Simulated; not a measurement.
# La4Se3O4, a composed functional: a self-consistent calculation at fixed positions

Program: an electronic-structure code (development build), plane waves with its own PAW datasets. The cell is strained, with displaced atoms. It was generated, and needn't be a real material.

## Input

Lengths are in Å, energies in eV and positions fractional. Keys for the starting density, mixing and convergence are left out.

```yaml
crystal:
  lattice:
    - [-8.555823, 0.136118, 0.155128]
    - [0.06496, -4.132582, -0.043178]
    - [-0.1515, 2.135708, 6.341081]
  atoms:
    - { symbol: La, position: [0.993507, 0.013462, 0.999451] }
    - { symbol: La, position: [0.493566, 0.018893, 0.023671] }
    - { symbol: La, position: [0.769837, 0.664205, 0.35481] }
    - { symbol: La, position: [0.231642, 0.65889, 0.341146] }
    - { symbol: Se, position: [0.642081, 0.37067, 0.731185] }
    - { symbol: Se, position: [0.357635, 0.34548, 0.747643] }
    - { symbol: Se, position: [0.013979, 0.322053, 0.628713] }
    - { symbol: O, position: [0.762175, 0.053166, 0.17525] }
    - { symbol: O, position: [0.259831, 0.113466, 0.161449] }
    - { symbol: O, position: [0.00765, 0.563108, 0.147815] }
    - { symbol: O, position: [0.501842, 0.630632, 0.232913] }
kpoints:
  mp_grid: { grid: [2, 5, 3], shift: [0.0, 0.0, 0.5] }
magnetization:
  spin_polarized: false
scf:
  occupations: { method: fermi_dirac }
  lower_state_search: "off"
hamiltonian:
  pseudopotentials: { kind: paw }
  xc: { exchange: { slater: 0.72, pbe: 0.28 }, correlation: pbe }
basis:
  ecutwfc: 420
```

## Result

- Free energy: -42684.4607 eV per cell, -3880.4055 eV per atom (its zero depends on the PAW datasets)
- Energy extrapolated to zero smearing: -42684.4606 eV per cell
- Valence electrons: 116
- k-points at the start of the run: 16
- Spin: not polarised

Electrons near each atom are the smooth valence density's integral over a sphere (radii in Å: La 1.40, Se 1.40, O 0.95). The spheres may overlap, only waves up to 11 Å⁻¹ are summed, and the values aren't ionic charges.

| Atom | Electrons |
|---|---|
| La 1 | 8.42 |
| La 2 | 8.42 |
| La 3 | 8.26 |
| La 4 | 8.34 |
| Se 5 | 15.03 |
| Se 6 | 15.03 |
| Se 7 | 15.00 |
| O 8 | 5.67 |
| O 9 | 5.71 |
| O 10 | 5.73 |
| O 11 | 5.60 |

Long-wave Fourier components of the smooth valence density, as the integral over the cell of the density times exp(-iG·r), in electrons:

| h k l | d, Å | Re | Im |
|---|---|---|---|
| 1 0 0 | 8.548 | -1.58 | -1.59 |
| 0 0 1 | 6.315 | 4.71 | 4.31 |
| 1 0 1 | 5.170 | -6.09 | -7.92 |
| 1 0 -1 | 4.993 | -7.26 | 5.19 |
| 2 0 0 | 4.274 | 7.82 | -0.32 |
| 0 1 -1 | 3.950 | -15.5 | 17.1 |
| 0 1 0 | 3.902 | -15.3 | -21.4 |
| 1 -1 1 | 3.643 | 8.82 | 1.24 |
| 2 0 1 | 3.601 | 9.41 | 14.5 |
| 1 -1 0 | 3.574 | 5.98 | 0.21 |
| 1 1 -1 | 3.531 | 3.19 | 1.34 |
| 1 1 0 | 3.526 | -1.07 | 0.99 |
| 2 0 -1 | 3.481 | 4.40 | -6.63 |
| 0 0 2 | 3.158 | -27.5 | -20.6 |

This state isn't known to be the ground state.
